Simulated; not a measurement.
# NaPb3, a composed functional: a self-consistent calculation at fixed positions

Program: an electronic-structure code (development build), plane waves with its own PAW datasets. The cell is strained, with displaced atoms. It was generated, and needn't be a real material.

## Input

Lengths are in Å, energies in eV and positions fractional. Keys for the starting density, mixing and convergence are left out.

```yaml
crystal:
  lattice:
    - [4.860821, 0.006754, -0.011113]
    - [0.006754, 4.85418, -0.013791]
    - [-0.011113, -0.013791, 4.849554]
  atoms:
    - { symbol: Na, position: [0.071408, 0.013857, 0.011863] }
    - { symbol: Pb, position: [0.997396, 0.476201, 0.400787] }
    - { symbol: Pb, position: [0.503533, 0.0018, 0.524724] }
    - { symbol: Pb, position: [0.512864, 0.477976, 0.951812] }
kpoints:
  mp_grid: { grid: [2, 2, 2], shift: [0, 0, 0] }
magnetization:
  spin_polarized: false
scf:
  occupations: { method: fermi_dirac, width: 0.0354 }
hamiltonian:
  pseudopotentials: { kind: paw }
  xc:
    exchange: pbe
    correlation: pbe
    exx: { coeff: 0.248, omega: 0.202 }
basis:
  ecutwfc: 420
```

## Result

The hybrid ran on the mesh above. Its free energy and density were then corrected to a 4×4×4 mesh, by adding the change that a PBE run showed between the two meshes.

- Free energy: -37216.6010 eV per cell, -9304.1502 eV per atom (its zero depends on the PAW datasets)
- Valence electrons: 51
- k-points at the start of the run: 8
- Spin: not polarised

Electrons near each atom are the smooth valence density's integral over a sphere (radii in Å: Na 1.40, Pb 1.40). The spheres may overlap, only waves up to 11 Å⁻¹ are summed, and the values aren't ionic charges.

| Atom | Electrons |
|---|---|
| Na 1 | 8.32 |
| Pb 2 | 11.99 |
| Pb 3 | 12.01 |
| Pb 4 | 12.02 |

Long-wave Fourier components of the smooth valence density, as the integral over the cell of the density times exp(-iG·r), in electrons:

| h k l | d, Å | Re | Im |
|---|---|---|---|
| 1 0 0 | 4.861 | -3.82 | -2.06 |
| 0 1 0 | 4.854 | -2.82 | -3.89 |
| 0 0 1 | 4.849 | -1.34 | -1.99 |
| 1 0 -1 | 3.441 | 0.06 | 6.62 |
| 0 1 -1 | 3.441 | -2.26 | -3.81 |
| 1 1 0 | 3.439 | -2.44 | -4.21 |
| 1 -1 0 | 3.430 | -2.06 | -3.07 |
| 1 0 1 | 3.425 | -0.68 | -11.9 |
| 0 1 1 | 3.421 | -3.05 | 2.57 |
| 1 1 -1 | 2.815 | 25.6 | -6.78 |
| 1 -1 1 | 2.801 | 25.7 | -0.02 |
| 1 -1 -1 | 2.799 | 24.0 | -9.00 |
| 1 1 1 | 2.796 | 23.3 | 2.32 |
| 2 0 0 | 2.430 | 21.0 | -5.65 |

This state isn't known to be the ground state.
